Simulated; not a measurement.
# NaCrSe2, r2SCAN +U with spin-orbit coupling: a self-consistent calculation at fixed positions

Program: an electronic-structure code (development build), plane waves with its own PAW datasets. The cell is a known structure type with other elements put in, then strained and with its atoms displaced. It was generated, and needn't be a real material.

## Input

Lengths are in Å, energies in eV and positions fractional. Keys for the starting density, mixing and convergence are left out.

```yaml
crystal:
  lattice:
    - [3.636145, 0.007299, -0.017574]
    - [-1.811751, 3.298453, 0.03823]
    - [-1.847865, 1.158764, 6.723088]
  atoms:
    - { symbol: Na, position: [0.527602, 0.51697, 0.498472] }
    - { symbol: Cr, position: [0.071708, 0.068702, 0.968302], spin: 3, spin_axis: [-0.26144, 0.16394, 0.95119] }
    - { symbol: Se, position: [0.344998, 0.811157, 0.769729] }
    - { symbol: Se, position: [0.775282, 0.273912, 0.204164] }
kpoints:
  mp_grid: { grid: [6, 6, 3], shift: [0.5, 0.0, 0.0] }
magnetization:
  noncollinear: true
  spin_orbit: true
scf:
  occupations: { method: fermi_dirac }
hamiltonian:
  pseudopotentials: { kind: paw_fr }
  xc: r2scan
  hubbard:
    projectors: all-electron-ortho-atomic
    sites: [{ species: Cr, l: d, u_eff: 3.42 }]
basis:
  ecutwfc: 500
```

## Result

- Free energy: -15822.3084 eV per cell, -3955.5771 eV per atom (its zero depends on the PAW datasets)
- Energy extrapolated to zero smearing: -15822.3046 eV per cell
- Valence electrons: 55
- k-points at the start of the run: 108
- Spin: spinor wavefunctions
- Total spin moment of the cell: about (-0.8, 0.5, 2.9) μB

Electrons near each atom are the smooth valence density's integral over a sphere (radii in Å: Na 1.40, Cr 1.40, Se 1.40). The spheres may overlap, only waves up to 11 Å⁻¹ are summed, and the values aren't ionic charges. The spin moments are the program's own, under a smooth weight round each atom that overlaps its neighbours', so an atom can show some of a neighbour's spin and they needn't add up to the total.

| Atom | Electrons | Spin moment (x, y, z), μB |
|---|---|---|
| Na 1 | 8.34 | 0.01, 0.00, -0.02 |
| Cr 2 | 13.10 | -0.82, 0.51, 2.98 |
| Se 3 | 15.26 | 0.03, -0.02, -0.12 |
| Se 4 | 15.12 | 0.05, -0.03, -0.19 |

Eigenvalues of the Hubbard occupation matrices (spin and orbital together):

- Cr 2 3d: 0.04 0.04 0.05 0.17 0.21 0.57 0.58 0.99 0.99 0.99

Long-wave Fourier components of the smooth valence density, as the integral over the cell of the density times exp(-iG·r), in electrons:

| h k l | d, Å | Re | Im |
|---|---|---|---|
| 0 0 1 | 6.703 | 10.2 | 2.89 |
| 0 0 2 | 3.352 | -5.08 | 0.48 |
| 0 1 0 | 3.249 | 4.69 | -4.06 |
| 0 1 1 | 3.154 | -4.97 | 1.08 |
| 1 0 0 | 3.151 | -2.60 | -1.23 |
| 1 -1 -1 | 3.149 | 0.33 | -1.09 |
| 1 0 -1 | 3.041 | -5.73 | 2.90 |
| 1 -1 0 | 3.017 | -5.72 | 1.79 |
| 0 1 -1 | 2.737 | 32.6 | -12.9 |
| 1 -1 -2 | 2.708 | 32.9 | -9.33 |
| 1 0 1 | 2.694 | 32.3 | -8.57 |
| 0 1 2 | 2.575 | -7.65 | 1.26 |
| 1 0 -2 | 2.499 | -3.74 | -3.09 |
| 1 -1 1 | 2.474 | -3.84 | 1.96 |

This state isn't known to be the ground state.
